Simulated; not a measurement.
# Co2MoB4, a composed functional: a self-consistent calculation at fixed positions

Program: an electronic-structure code (development build), plane waves with its own PAW datasets. The cell is strained, with displaced atoms. It was generated, and needn't be a real material.

## Input

Lengths are in Å, energies in eV and positions fractional. Keys for the starting density, mixing and convergence are left out.

```yaml
crystal:
  lattice:
    - [0.002629, 0.00235, 3.045413]
    - [3.11016, 0.00157, 0.002682]
    - [1.556969, 6.340197, -1.516472]
  atoms:
    - { symbol: Co, position: [0.225545, 0.846016, 0.381674] }
    - { symbol: Co, position: [0.813603, 0.1812, 0.629013] }
    - { symbol: Mo, position: [0.47251, 0.98049, 0.99306] }
    - { symbol: B, position: [0.359484, 0.647641, 0.745285] }
    - { symbol: B, position: [0.644605, 0.373528, 0.263735] }
    - { symbol: B, position: [0.940228, 0.582228, 0.893856] }
    - { symbol: B, position: [0.062504, 0.45192, 0.101989] }
kpoints:
  mp_grid: { grid: [4, 4, 2], shift: [0, 0, 0] }
magnetization:
  spin_polarized: false
scf:
  occupations: { method: fermi_dirac }
hamiltonian:
  pseudopotentials: { kind: paw }
  xc: { exchange: pbesol, correlation: pbesol, exx: { coeff: 0.088 } }
basis:
  ecutwfc: 420
```

## Result

The hybrid ran on the mesh above. Its free energy and density were then corrected to a 6×6×3 mesh, by adding the change that a PBEsol run showed between the two meshes.

- Free energy: -15705.5930 eV per cell, -2243.6561 eV per atom (its zero depends on the PAW datasets)
- Valence electrons: 60
- k-points at the start of the run: 20
- Spin: not polarised

Electrons near each atom are the smooth valence density's integral over a sphere (radii in Å: Co 1.39, Mo 1.40, B 1.15). The spheres may overlap, only waves up to 11 Å⁻¹ are summed, and the values aren't ionic charges.

| Atom | Electrons |
|---|---|
| Co 1 | 16.89 |
| Co 2 | 16.98 |
| Mo 3 | 13.52 |
| B 4 | 3.26 |
| B 5 | 3.07 |
| B 6 | 4.17 |
| B 7 | 4.03 |

Long-wave Fourier components of the smooth valence density, as its integral over the cell times exp(-iG·r), in electrons:

| h k l | d, Å | Re | Im |
|---|---|---|---|
| 0 0 1 | 6.341 | -6.75 | 1.35 |
| 0 0 2 | 3.170 | 6.49 | 0.89 |
| 0 1 1 | 3.021 | 9.26 | 1.02 |
| 0 1 0 | 3.020 | 15.8 | 0.34 |
| 1 0 0 | 2.962 | 0.26 | -2.20 |
| 1 0 -1 | 2.960 | 5.20 | -2.18 |
| 0 1 2 | 2.506 | -13.2 | 4.25 |
| 0 1 -1 | 2.504 | -15.2 | 1.76 |
| 1 0 1 | 2.473 | -22.6 | 1.67 |
| 1 0 -2 | 2.469 | -24.9 | 0.71 |
| 1 1 0 | 2.178 | 14.4 | -5.54 |
| 1 -1 -1 | 2.174 | 15.2 | -0.10 |
| 0 0 3 | 2.114 | 18.2 | -0.81 |
| 1 1 1 | 2.061 | -21.8 | 2.64 |

This state isn't known to be the ground state.
